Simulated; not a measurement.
# LiGa2Pd, a composed functional: a self-consistent calculation at fixed positions

Program: an electronic-structure code (development build), plane waves with its own PAW datasets. The cell is strained, with displaced atoms. It was generated, and needn't be a real material.

## Input

Lengths are in Å, energies in eV and positions fractional. Keys for the starting density, mixing and convergence are left out.

```yaml
crystal:
  lattice:
    - [-0.002484, 3.028594, 3.029216]
    - [3.037445, -0.004223, 3.030955]
    - [3.034021, 3.026909, -0.0008]
  atoms:
    - { symbol: Li, position: [0.97576, 0.007347, 0.001581] }
    - { symbol: Ga, position: [0.239358, 0.246903, 0.237774] }
    - { symbol: Ga, position: [0.757443, 0.715403, 0.762229] }
    - { symbol: Pd, position: [0.488425, 0.493207, 0.522809] }
kpoints:
  mp_grid: { grid: [5, 5, 5], shift: [0.5, 0.0, 0.5] }
magnetization:
  spin_polarized: false
scf:
  occupations: { method: gaussian, width: 0.0367 }
  lower_state_search: "off"
hamiltonian:
  pseudopotentials: { kind: paw }
  xc: { exchange: r2scan, correlation: pbe }
basis:
  ecutwfc: 500
```

## Result

- Free energy: -14771.6586 eV per cell, -3692.9146 eV per atom (its zero depends on the PAW datasets)
- Energy extrapolated to zero smearing: -14771.6583 eV per cell
- Valence electrons: 47
- k-points at the start of the run: 63
- Spin: not polarised

Electrons near each atom are the smooth valence density's integral over a sphere (radii in Å: Li 1.40, Ga 1.40, Pd 1.40). The spheres may overlap, only waves up to 11 Å⁻¹ are summed, and the values aren't ionic charges.

| Atom | Electrons |
|---|---|
| Li 1 | 3.11 |
| Ga 2 | 12.13 |
| Ga 3 | 12.13 |
| Pd 4 | 17.60 |

Long-wave Fourier components of the smooth valence density, as its integral over the cell times exp(-iG·r), in electrons:

| h k l | d, Å | Re | Im |
|---|---|---|---|
| 0 1 0 | 3.505 | -12.9 | -0.89 |
| 1 0 0 | 3.502 | -9.86 | -0.62 |
| 0 0 1 | 3.500 | -9.34 | 1.85 |
| 1 1 1 | 3.499 | -11.7 | 0.48 |
| 0 1 1 | 3.037 | -4.56 | -3.47 |
| 1 1 0 | 3.030 | -4.55 | -0.79 |
| 1 0 1 | 3.030 | -4.51 | -0.74 |
| 1 -1 0 | 2.147 | 24.0 | -1.02 |
| 1 2 1 | 2.146 | 23.8 | 3.76 |
| 1 0 -1 | 2.145 | 24.0 | 2.13 |
| 0 1 -1 | 2.144 | 23.7 | 3.14 |
| 1 1 2 | 2.143 | 23.9 | 0.61 |
| 2 1 1 | 2.142 | 23.9 | 2.74 |
| 0 2 1 | 1.832 | -3.41 | 0.61 |

This state isn't known to be the ground state.
